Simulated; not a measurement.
# Zr2Fe2Cl12, a composed functional: a self-consistent calculation at fixed positions

Program: an electronic-structure code (development build), plane waves with its own PAW datasets. The cell is strained, with displaced atoms. It was generated, and needn't be a real material.

## Input

Lengths are in Å, energies in eV and positions fractional. Keys for the starting density, mixing and convergence are left out.

```yaml
crystal:
  lattice:
    - [3.091728, 5.347183, -0.008436]
    - [-3.112902, 5.359408, -0.010075]
    - [0.003076, -0.020048, 11.624509]
  atoms:
    - { symbol: Zr, position: [0.665142, 0.67535, 0.739125] }
    - { symbol: Zr, position: [0.338446, 0.311621, 0.249731] }
    - { symbol: Fe, position: [0.0107, 0.978968, 0.751368] }
    - { symbol: Fe, position: [0.021189, 0.98484, 0.248568] }
    - { symbol: Cl, position: [0.311919, 0.98927, 0.622322] }
    - { symbol: Cl, position: [0.6889, 0.344186, 0.629509] }
    - { symbol: Cl, position: [0.976332, 0.693799, 0.632605] }
    - { symbol: Cl, position: [0.697804, 0.977698, 0.861258] }
    - { symbol: Cl, position: [0.969212, 0.349563, 0.862454] }
    - { symbol: Cl, position: [0.326174, 0.705423, 0.862698] }
    - { symbol: Cl, position: [0.673805, 0.005888, 0.363058] }
    - { symbol: Cl, position: [0.310434, 0.676392, 0.368654] }
    - { symbol: Cl, position: [0.00514, 0.326169, 0.372597] }
    - { symbol: Cl, position: [0.328726, 0.010242, 0.11652] }
    - { symbol: Cl, position: [0.039206, 0.65653, 0.130102] }
    - { symbol: Cl, position: [0.66528, 0.301697, 0.125861] }
kpoints:
  mp_grid: { grid: [4, 4, 2], shift: [0.0, 0.0, 0.5] }
magnetization:
  spin_polarized: false
scf:
  occupations: { method: fermi_dirac }
  lower_state_search: "off"
hamiltonian:
  pseudopotentials: { kind: paw }
  xc: { exchange: r2scan, correlation: pbesol }
basis:
  ecutwfc: 500
```

## Result

- Free energy: -30447.7325 eV per cell, -1902.9833 eV per atom (its zero depends on the PAW datasets)
- Energy extrapolated to zero smearing: -30447.7322 eV per cell
- Valence electrons: 140
- k-points at the start of the run: 16
- Spin: not polarised

Electrons near each atom are the smooth valence density's integral over a sphere (radii in Å: Zr 1.40, Fe 1.40, Cl 1.28). The spheres may overlap, only waves up to 11 Å⁻¹ are summed, and the values aren't ionic charges.

| Atom | Electrons |
|---|---|
| Zr 1 | 10.09 |
| Zr 2 | 9.93 |
| Fe 3 | 15.53 |
| Fe 4 | 15.28 |
| Cl 5 | 6.29 |
| Cl 6 | 6.32 |
| Cl 7 | 6.36 |
| Cl 8 | 6.33 |
| Cl 9 | 6.29 |
| Cl 10 | 6.34 |
| Cl 11 | 6.30 |
| Cl 12 | 6.29 |
| Cl 13 | 6.26 |
| Cl 14 | 6.27 |
| Cl 15 | 6.30 |
| Cl 16 | 6.27 |

Long-wave Fourier components of the smooth valence density, as its integral over the cell times exp(-iG·r), in electrons:

| h k l | d, Å | Re | Im |
|---|---|---|---|
| 0 0 1 | 11.624 | -0.65 | 0.85 |
| 0 0 2 | 5.812 | -52.1 | -1.54 |
| 0 1 0 | 5.378 | 22.8 | 4.36 |
| 1 0 0 | 5.359 | 21.9 | -2.34 |
| 1 1 0 | 5.353 | 20.7 | -0.39 |
| 0 1 -1 | 4.885 | 19.5 | -0.02 |
| 0 1 1 | 4.877 | -17.6 | -1.36 |
| 1 0 -1 | 4.869 | 17.8 | -2.27 |
| 1 1 -1 | 4.869 | -16.2 | 0.97 |
| 1 0 1 | 4.864 | -18.8 | 0.69 |
| 1 1 1 | 4.856 | 16.8 | 2.41 |
| 0 1 -2 | 3.951 | -18.4 | -3.90 |
| 1 1 -2 | 3.944 | -17.3 | -1.86 |
| 0 1 2 | 3.943 | -19.2 | -3.08 |

This state isn't known to be the ground state.
